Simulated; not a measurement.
# OsC2Au2H5, a composed functional: a self-consistent calculation at fixed positions

Program: an electronic-structure code (development build), plane waves with its own PAW datasets. The cell is a known structure type with other elements put in, at an estimated volume, with no exact symmetry. It was generated, and needn't be a real material.

## Input

Lengths are in Å, energies in eV and positions fractional. Keys for the starting density, mixing and convergence are left out.

```yaml
crystal:
  lattice:
    - [0.749463, 3.377995, 2.810564]
    - [2.496102, -3.557216, 2.810564]
    - [3.307251, 3.557216, -2.810564]
  atoms:
    - { symbol: Os, position: [0.46058, 0.03012, 0.93218] }
    - { symbol: C, position: [0.8936, 0.763, 0.4234] }
    - { symbol: C, position: [0.626, 0.7185, 0.6915] }
    - { symbol: Au, position: [0.9151, 0.542, 0.1589] }
    - { symbol: Au, position: [0.0706, 0.0166, 0.4888] }
    - { symbol: H, position: [0.4185, 0.5573, 0.6028] }
    - { symbol: H, position: [0.7614, 0.6112, 0.7954] }
    - { symbol: H, position: [0.3153, 0.9934, 0.1269] }
    - { symbol: H, position: [0.2916, 0.1134, 0.845] }
    - { symbol: H, position: [0.6601, 0.1995, 0.9914] }
kpoints:
  mp_grid: { grid: [3, 3, 2], shift: [0, 0, 0] }
magnetization:
  spin_polarized: false
scf:
  occupations: { method: fermi_dirac }
hamiltonian:
  pseudopotentials: { kind: paw }
  xc:
    exchange: pbe
    correlation: pbe
    exx: [{ coeff: 0.292, omega: 0.498 }, { coeff: 0.045 }]
basis:
  ecutwfc: 420
```

## Result

The hybrid ran on the mesh above. Its free energy and density were then corrected to a 4×4×4 mesh, by adding the change that a PBE run showed between the two meshes.

- Free energy: -38238.6341 eV per cell, -3823.8634 eV per atom (its zero depends on the PAW datasets)
- Valence electrons: 67
- k-points at the start of the run: 10
- Spin: not polarised

Electrons near each atom are the smooth valence density's integral over a sphere (radii in Å: Os 1.40, C 1.06, Au 1.40, H 0.66). The spheres may overlap, only waves up to 11 Å⁻¹ are summed, and the values aren't ionic charges.

| Atom | Electrons |
|---|---|
| Os 1 | 17.08 |
| C 2 | 7.56 |
| C 3 | 4.56 |
| Au 4 | 18.95 |
| Au 5 | 18.98 |
| H 6 | 0.72 |
| H 7 | 0.71 |
| H 8 | 1.35 |
| H 9 | 1.33 |
| H 10 | 1.35 |

Long-wave Fourier components of the smooth valence density, as its integral over the cell times exp(-iG·r), in electrons:

| h k l | d, Å | Re | Im |
|---|---|---|---|
| 0 0 1 | 4.927 | 2.10 | -5.99 |
| 0 1 0 | 4.688 | 12.8 | 5.86 |
| 0 1 -1 | 4.436 | -12.6 | -17.7 |
| 1 0 0 | 4.300 | 12.9 | 1.88 |
| 1 0 1 | 3.727 | -12.2 | -13.4 |
| 1 -1 1 | 3.466 | -37.3 | 0.08 |
| 1 1 0 | 3.195 | -13.8 | -11.1 |
| 1 -1 0 | 3.143 | -2.00 | -18.8 |
| 1 0 -1 | 2.904 | -18.3 | 19.3 |
| 0 1 1 | 2.856 | -5.64 | 8.07 |
| 1 1 -1 | 2.811 | -22.3 | -1.38 |
| 0 1 -2 | 2.687 | 16.5 | -21.5 |
| 1 -1 2 | 2.602 | 5.23 | -0.84 |
| 0 2 -1 | 2.570 | 4.50 | 1.71 |

This state isn't known to be the ground state.
